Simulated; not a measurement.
# CdPdAu3Li, PBE: a self-consistent calculation at fixed positions

Program: an electronic-structure code (development build), plane waves with its own PAW datasets. The cell is a stack of two films. It was generated, and needn't be a real material.

## Input

Lengths are in Å, energies in eV and positions fractional. Keys for the starting density, mixing and convergence are left out.

```yaml
crystal:
  lattice:
    - [3.506205, -0.007067, 0.01208]
    - [-0.007676, 3.759536, 0.00191]
    - [0.027462, 0.003998, 7.824939]
  atoms:
    - { symbol: Cd, position: [0.242996, 0.404722, 0.229843] }
    - { symbol: Pd, position: [0.749204, 0.915656, 0.09833] }
    - { symbol: Au, position: [0.330985, 0.773297, 0.470904] }
    - { symbol: Au, position: [0.466721, 0.209538, 0.819982] }
    - { symbol: Au, position: [0.93462, 0.237395, 0.521373] }
    - { symbol: Li, position: [0.90674, 0.745568, 0.777309] }
kpoints:
  mp_grid: { grid: [5, 5, 3], shift: [0.0, 0.0, 0.0] }
magnetization:
  spin_polarized: false
scf:
  occupations: { method: fermi_dirac }
hamiltonian:
  pseudopotentials: { kind: paw }
  xc: pbe
basis:
  ecutwfc: 420
```

## Result

- Free energy: -54878.3564 eV per cell, -9146.3927 eV per atom (its zero depends on the PAW datasets)
- Energy extrapolated to zero smearing: -54878.3291 eV per cell
- Valence electrons: 98
- k-points at the start of the run: 38
- Spin: not polarised

Electrons near each atom are the smooth valence density's integral over a sphere (radii in Å: Cd 1.40, Pd 1.40, Au 1.40, Li 1.40). The spheres may overlap, only waves up to 11 Å⁻¹ are summed, and the values aren't ionic charges.

| Atom | Electrons |
|---|---|
| Cd 1 | 19.06 |
| Pd 2 | 17.20 |
| Au 3 | 18.36 |
| Au 4 | 17.82 |
| Au 5 | 18.30 |
| Li 6 | 3.14 |

Long-wave Fourier components of the smooth valence density, as its integral over the cell times exp(-iG·r), in electrons:

| h k l | d, Å | Re | Im |
|---|---|---|---|
| 0 0 1 | 7.825 | -10.7 | -10.5 |
| 0 0 2 | 3.912 | 5.25 | -4.02 |
| 0 1 0 | 3.760 | 5.60 | -13.2 |
| 1 0 0 | 3.506 | -4.99 | -9.60 |
| 0 1 1 | 3.390 | 15.0 | 7.61 |
| 0 1 -1 | 3.387 | -3.05 | -8.81 |
| 1 0 1 | 3.208 | -18.4 | 5.71 |
| 1 0 -1 | 3.191 | -2.00 | 20.3 |
| 0 1 2 | 2.712 | 17.7 | 9.36 |
| 0 1 -2 | 2.709 | 9.46 | 16.8 |
| 1 0 2 | 2.620 | 21.2 | -0.43 |
| 0 0 3 | 2.608 | -36.0 | -4.03 |
| 1 0 -2 | 2.602 | -3.36 | 22.6 |
| 1 -1 0 | 2.569 | -0.83 | 20.5 |

This state isn't known to be the ground state.
